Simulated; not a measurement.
# AlCl3, BLYP: a self-consistent calculation at fixed positions

Program: an electronic-structure code (development build), plane waves with its own PAW datasets. The system is an isolated atom, molecule or cluster in a periodic box.

## Input

Lengths are in Å, energies in eV and positions fractional. Keys for the starting density, mixing and convergence are left out.

```yaml
crystal:
  lattice:
    - [15.528919, 0.0, 0.0]
    - [0.0, 15.528919, 0.0]
    - [0.0, 0.0, 15.528919]
  atoms:
    - { symbol: Al, position: [0.5, 0.5, 0.5] }
    - { symbol: Cl, position: [0.6450785, 0.5, 0.5] }
    - { symbol: Cl, position: [0.42746075, 0.625641666, 0.5] }
    - { symbol: Cl, position: [0.42746075, 0.374358334, 0.5] }
kpoints:
  mp_grid: { grid: [1, 1, 1], shift: [0.0, 0.0, 0.0] }
magnetization:
  spin_polarized: false
scf:
  occupations: { method: fermi_dirac, width: 0.0122 }
  lower_state_search: "off"
hamiltonian:
  pseudopotentials: { kind: paw }
  xc: blyp
basis:
  ecutwfc: 420
```

## Result

- Free energy: -3800.0211 eV per cell, -950.0053 eV per atom (its zero depends on the PAW datasets)
- Energy extrapolated to zero smearing: -3800.0211 eV per cell
- Valence electrons: 24
- k-points at the start of the run: 1
- Spin: not polarised

Electrons near each atom are the smooth valence density's integral over a sphere (radii in Å: Al 1.40, Cl 1.28). The spheres may overlap, only waves up to 11 Å⁻¹ are summed, and the values aren't ionic charges.

| Atom | Electrons |
|---|---|
| Al 1 | 2.00 |
| Cl 2 | 6.15 |
| Cl 3 | 6.15 |
| Cl 4 | 6.15 |

Long-wave Fourier components of the smooth valence density, as its integral over the cell times exp(-iG·r), in electrons:

| h k l | d, Å | Re | Im |
|---|---|---|---|
| 0 0 1 | 15.529 | -23.3 | 0.00 |
| 0 1 0 | 15.529 | -19.1 | 0.00 |
| 1 0 0 | 15.529 | -19.1 | -0.61 |
| 0 1 1 | 10.981 | 18.5 | 0.00 |
| 0 1 -1 | 10.981 | 18.5 | 0.00 |
| 1 0 1 | 10.981 | 18.5 | 0.60 |
| 1 0 -1 | 10.981 | 18.5 | 0.60 |
| 1 1 0 | 10.981 | 14.9 | -1.13 |
| 1 -1 0 | 10.981 | 14.9 | -1.13 |
| 1 1 1 | 8.966 | -14.5 | 1.10 |
| 1 1 -1 | 8.966 | -14.5 | 1.10 |
| 1 -1 1 | 8.966 | -14.5 | 1.10 |
| 1 -1 -1 | 8.966 | -14.5 | 1.10 |
| 0 0 2 | 7.764 | 21.2 | 0.00 |

This state isn't known to be the ground state.
